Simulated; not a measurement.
# SmO6Ba2Re, r2SCAN: a self-consistent calculation at fixed positions

Program: an electronic-structure code (development build), plane waves with its own PAW datasets. The cell is strained, with displaced atoms. It was generated, and needn't be a real material.

## Input

Lengths are in Å, energies in eV and positions fractional. Keys for the starting density, mixing and convergence are left out.

```yaml
crystal:
  lattice:
    - [0.067148, 4.144455, 4.21577]
    - [4.246066, 0.003059, 4.279858]
    - [4.260157, 4.222635, -0.011032]
  atoms:
    - { symbol: Sm, position: [0.495713, 0.49021, 0.507785], spin: 5.0 }
    - { symbol: O, position: [0.746544, 0.25088, 0.248396], spin: 0.0 }
    - { symbol: O, position: [0.250233, 0.745513, 0.250253], spin: 0.0 }
    - { symbol: O, position: [0.245943, 0.749492, 0.750402], spin: 0.0 }
    - { symbol: O, position: [0.750235, 0.248758, 0.747623], spin: 0.0 }
    - { symbol: O, position: [0.240292, 0.245851, 0.756965], spin: 0.0 }
    - { symbol: O, position: [0.748433, 0.744852, 0.252901], spin: 0.0 }
    - { symbol: Ba, position: [0.253187, 0.246211, 0.252024], spin: 0.0 }
    - { symbol: Ba, position: [0.751208, 0.751003, 0.749315], spin: 0.0 }
    - { symbol: Re, position: [0.988987, 0.999071, 0.001219], spin: 2.0 }
kpoints:
  mp_grid: { grid: [4, 4, 4], shift: [0.0, 0.5, 0.5] }
magnetization:
  spin_polarized: true
scf:
  occupations: { method: gaussian, width: 0.0212 }
hamiltonian:
  pseudopotentials: { kind: paw }
  xc: r2scan
basis:
  ecutwfc: 500
```

## Result

- Free energy: -34489.5721 eV per cell, -3448.9572 eV per atom (its zero depends on the PAW datasets)
- Energy extrapolated to zero smearing: -34489.5716 eV per cell
- Valence electrons: 87
- k-points at the start of the run: 32
- Spin: collinear
- Total spin moment of the cell: about 7.0 μB

Electrons near each atom are the smooth valence density's integral over a sphere (radii in Å: Sm 1.40, O 0.95, Ba 1.40, Re 1.40). The spheres may overlap, only waves up to 11 Å⁻¹ are summed, and the values aren't ionic charges. The spin moments are the program's own, from other spheres that don't overlap.

| Atom | Electrons | Spin moment, μB |
|---|---|---|
| Sm 1 | 14.34 | 4.49 |
| O 2 | 5.72 | 0.03 |
| O 3 | 5.71 | 0.01 |
| O 4 | 5.72 | 0.03 |
| O 5 | 5.75 | 0.02 |
| O 6 | 5.71 | 0.00 |
| O 7 | 5.70 | 0.02 |
| Ba 8 | 7.35 | 0.01 |
| Ba 9 | 7.35 | 0.01 |
| Re 10 | 13.51 | 1.25 |

Long-wave Fourier components of the smooth valence density, as its integral over the cell times exp(-iG·r), in electrons:

| h k l | d, Å | Re | Im |
|---|---|---|---|
| 0 0 1 | 4.911 | -0.73 | 0.48 |
| 1 1 1 | 4.893 | -0.64 | 0.27 |
| 0 1 0 | 4.887 | -0.73 | -0.65 |
| 1 0 0 | 4.790 | -0.54 | 0.44 |
| 1 1 0 | 4.253 | 21.4 | 1.58 |
| 0 1 1 | 4.219 | 21.4 | 0.29 |
| 1 0 1 | 4.181 | 21.3 | 0.88 |
| 1 2 1 | 3.014 | 14.4 | 1.04 |
| 0 1 -1 | 3.009 | 14.4 | 0.46 |
| 1 1 2 | 2.999 | 14.4 | -0.22 |
| 1 0 -1 | 2.976 | 14.2 | 0.35 |
| 2 1 1 | 2.955 | 13.9 | 1.13 |
| 1 -1 0 | 2.941 | 13.9 | 0.07 |
| 1 2 0 | 2.576 | -1.00 | -0.57 |

This state isn't known to be the ground state. An open f shell has many self-consistent states, and a run often ends in a higher one.
